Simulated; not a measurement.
# Sn2Zr6, PBE: a self-consistent calculation at fixed positions

Program: an electronic-structure code (development build), plane waves with its own PAW datasets. The cell is disordered. It was generated, and needn't be a real material.

## Input

Lengths are in Å, energies in eV and positions fractional. Keys for the starting density, mixing and convergence are left out.

```yaml
crystal:
  lattice:
    - [5.613607, -0.051841, -0.285968]
    - [-0.174702, 5.615137, 0.605772]
    - [-0.587086, 0.489246, 6.166752]
  atoms:
    - { symbol: Sn, position: [0.536809, 0.845545, 0.119065] }
    - { symbol: Sn, position: [0.792319, 0.490475, 0.421217] }
    - { symbol: Zr, position: [0.50764, 0.609621, 0.760584] }
    - { symbol: Zr, position: [0.378482, 0.264629, 0.2324] }
    - { symbol: Zr, position: [0.853606, 0.242121, 0.037964] }
    - { symbol: Zr, position: [0.799411, 0.977269, 0.495877] }
    - { symbol: Zr, position: [0.232816, 0.14637, 0.767771] }
    - { symbol: Zr, position: [0.041341, 0.740074, 0.085528] }
kpoints:
  mp_grid: { grid: [3, 3, 3], shift: [0.5, 0.0, 0.0] }
magnetization:
  spin_polarized: false
scf:
  occupations: { method: fermi_dirac }
  lower_state_search: "off"
hamiltonian:
  pseudopotentials: { kind: paw }
  xc: pbe
basis:
  ecutwfc: 420
```

## Result

- Free energy: -37149.4035 eV per cell, -4643.6754 eV per atom (its zero depends on the PAW datasets)
- Energy extrapolated to zero smearing: -37149.2604 eV per cell
- Valence electrons: 100
- k-points at the start of the run: 14
- Spin: not polarised

Electrons near each atom are the smooth valence density's integral over a sphere (radii in Å: Sn 1.40, Zr 1.40). The spheres may overlap, only waves up to 11 Å⁻¹ are summed, and the values aren't ionic charges.

| Atom | Electrons |
|---|---|
| Sn 1 | 12.75 |
| Sn 2 | 12.57 |
| Zr 3 | 10.05 |
| Zr 4 | 10.11 |
| Zr 5 | 10.20 |
| Zr 6 | 10.18 |
| Zr 7 | 10.11 |
| Zr 8 | 10.13 |

Long-wave Fourier components of the smooth valence density, as its integral over the cell times exp(-iG·r), in electrons:

| h k l | d, Å | Re | Im |
|---|---|---|---|
| 0 0 1 | 6.044 | 9.36 | -11.7 |
| 1 0 0 | 5.560 | -5.72 | 12.6 |
| 0 1 0 | 5.549 | 1.88 | -0.71 |
| 0 1 1 | 4.521 | 6.38 | 3.72 |
| 1 0 -1 | 4.410 | -11.2 | -11.0 |
| 1 -1 0 | 3.965 | 6.90 | -0.06 |
| 1 1 0 | 3.892 | -4.90 | -10.0 |
| 1 0 1 | 3.834 | 6.70 | -12.1 |
| 0 1 -1 | 3.759 | 4.22 | 3.05 |
| 1 -1 -1 | 3.733 | -2.84 | -7.04 |
| 1 1 1 | 3.319 | 9.90 | 5.93 |
| 1 1 -1 | 3.227 | -6.82 | -8.81 |
| 0 0 2 | 3.022 | 1.81 | -8.07 |
| 1 -1 1 | 3.012 | -11.5 | 16.1 |

This state isn't known to be the ground state.
